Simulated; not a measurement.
# Cs2Co2Cd6, PBE: a self-consistent calculation at fixed positions

Program: an electronic-structure code (development build), plane waves with its own PAW datasets. The cell is a known structure type with other elements put in, at an estimated volume. It was generated, and needn't be a real material.

## Input

Lengths are in Å, energies in eV and positions fractional. Keys for the starting density, mixing and convergence are left out.

```yaml
crystal:
  lattice:
    - [7.008885, 0.0, 0.0]
    - [-3.504443, 6.069874, 0.0]
    - [0.0, 0.0, 5.869853]
  atoms:
    - { symbol: Cs, position: [0.3333, 0.6667, 0.75] }
    - { symbol: Cs, position: [0.6666, 0.3333, 0.25] }
    - { symbol: Co, position: [0.0, 0.0, 0.0] }
    - { symbol: Co, position: [0.0, 0.0, 0.5] }
    - { symbol: Cd, position: [0.1545, 0.8455, 0.25] }
    - { symbol: Cd, position: [0.309, 0.1545, 0.75] }
    - { symbol: Cd, position: [0.1545, 0.309, 0.25] }
    - { symbol: Cd, position: [0.8455, 0.1545, 0.75] }
    - { symbol: Cd, position: [0.691, 0.8455, 0.25] }
    - { symbol: Cd, position: [0.8455, 0.691, 0.75] }
kpoints:
  mp_grid: { grid: [3, 3, 3], shift: [0.0, 0.0, 0.0] }
magnetization:
  spin_polarized: false
scf:
  occupations: { method: methfessel_paxton, width: 0.048 }
  lower_state_search: "off"
hamiltonian:
  pseudopotentials: { kind: paw }
  xc: pbe
basis:
  ecutwfc: 420
```

## Result

- Free energy: -71115.5620 eV per cell, -7111.5562 eV per atom (its zero depends on the PAW datasets)
- Energy extrapolated to zero smearing: -71115.5614 eV per cell
- Valence electrons: 172
- k-points at the start of the run: 8
- Spin: not polarised

Electrons near each atom are the smooth valence density's integral over a sphere (radii in Å: Cs 1.40, Co 1.39, Cd 1.40). The spheres may overlap, only waves up to 11 Å⁻¹ are summed, and the values aren't ionic charges.

| Atom | Electrons |
|---|---|
| Cs 1 | 6.75 |
| Cs 2 | 6.75 |
| Co 3 | 17.19 |
| Co 4 | 17.19 |
| Cd 5 | 18.90 |
| Cd 6 | 18.90 |
| Cd 7 | 18.90 |
| Cd 8 | 18.90 |
| Cd 9 | 18.90 |
| Cd 10 | 18.90 |

Long-wave Fourier components of the smooth valence density, as its integral over the cell times exp(-iG·r), in electrons:

| h k l | d, Å | Re | Im |
|---|---|---|---|
| 0 1 0 | 6.070 | 52.4 | 0.00 |
| 1 0 0 | 6.070 | 52.4 | 0.00 |
| 1 -1 0 | 6.070 | 52.4 | 0.00 |
| 0 1 1 | 4.220 | 14.6 | 0.00 |
| 0 1 -1 | 4.220 | -14.6 | 0.00 |
| 1 0 1 | 4.220 | -14.6 | 0.00 |
| 1 0 -1 | 4.220 | 14.6 | 0.00 |
| 1 -1 1 | 4.220 | 14.6 | 0.00 |
| 1 -1 -1 | 4.220 | -14.6 | 0.00 |
| 1 1 0 | 3.504 | 7.14 | 0.00 |
| 1 -2 0 | 3.504 | 7.14 | 0.00 |
| 2 -1 0 | 3.504 | 7.14 | 0.00 |
| 0 2 0 | 3.035 | -17.4 | 0.00 |
| 2 0 0 | 3.035 | -17.4 | 0.00 |

This state isn't known to be the ground state.
